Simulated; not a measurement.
# CsAuSb6, PBE: a self-consistent calculation at fixed positions

Program: an electronic-structure code (development build), plane waves with its own PAW datasets. The cell is a known structure type with other elements put in, at an estimated volume. It was generated, and needn't be a real material.

## Input

Lengths are in Å, energies in eV and positions fractional. Keys for the starting density, mixing and convergence are left out.

```yaml
crystal:
  lattice:
    - [4.638439, 2.678005, 3.017621]
    - [-4.638439, 2.678005, 3.017621]
    - [0.0, -5.356011, 3.017621]
  atoms:
    - { symbol: Cs, position: [0.5, 0.5001, 0.5] }
    - { symbol: Au, position: [0.0, 0.0, 0.0] }
    - { symbol: Sb, position: [0.2787, 0.2787, 0.9493] }
    - { symbol: Sb, position: [0.9493, 0.2787, 0.2787] }
    - { symbol: Sb, position: [0.2787, 0.9493, 0.2787] }
    - { symbol: Sb, position: [0.0507, 0.7213, 0.7213] }
    - { symbol: Sb, position: [0.7213, 0.7213, 0.0507] }
    - { symbol: Sb, position: [0.7213, 0.0507, 0.7213] }
kpoints:
  mp_grid: { grid: [3, 3, 3], shift: [0.5, 0.5, 0.5] }
magnetization:
  spin_polarized: false
scf:
  occupations: { method: gaussian, width: 0.0149 }
  lower_state_search: "off"
hamiltonian:
  pseudopotentials: { kind: paw }
  xc: pbe
basis:
  ecutwfc: 420
```

## Result

- Free energy: -57717.8884 eV per cell, -7214.7361 eV per atom (its zero depends on the PAW datasets)
- Energy extrapolated to zero smearing: -57717.8876 eV per cell
- Valence electrons: 118
- k-points at the start of the run: 10
- Spin: not polarised

Electrons near each atom are the smooth valence density's integral over a sphere (radii in Å: Cs 1.40, Au 1.40, Sb 1.40). The spheres may overlap, only waves up to 11 Å⁻¹ are summed, and the values aren't ionic charges.

| Atom | Electrons |
|---|---|
| Cs 1 | 6.77 |
| Au 2 | 19.29 |
| Sb 3 | 13.27 |
| Sb 4 | 13.27 |
| Sb 5 | 13.27 |
| Sb 6 | 13.27 |
| Sb 7 | 13.27 |
| Sb 8 | 13.27 |

Long-wave Fourier components of the smooth valence density, as its integral over the cell times exp(-iG·r), in electrons:

| h k l | d, Å | Re | Im |
|---|---|---|---|
| 1 0 0 | 6.009 | 25.1 | 0.00 |
| 0 0 1 | 6.009 | 25.1 | 0.00 |
| 0 1 0 | 6.009 | 25.1 | 0.00 |
| 1 0 -1 | 4.638 | 21.7 | 0.00 |
| 1 -1 0 | 4.638 | 21.7 | 0.00 |
| 0 1 -1 | 4.638 | 21.7 | 0.00 |
| 0 1 1 | 3.944 | 4.45 | 0.00 |
| 1 1 0 | 3.944 | 4.45 | 0.00 |
| 1 0 1 | 3.944 | 4.45 | 0.00 |
| 1 -1 -1 | 3.672 | 32.3 | 0.00 |
| 1 1 -1 | 3.672 | 32.3 | 0.00 |
| 1 -1 1 | 3.672 | 32.3 | 0.00 |
| 1 1 1 | 3.018 | -44.4 | 0.00 |
| 2 0 0 | 3.005 | -4.35 | 0.00 |

This state isn't known to be the ground state.
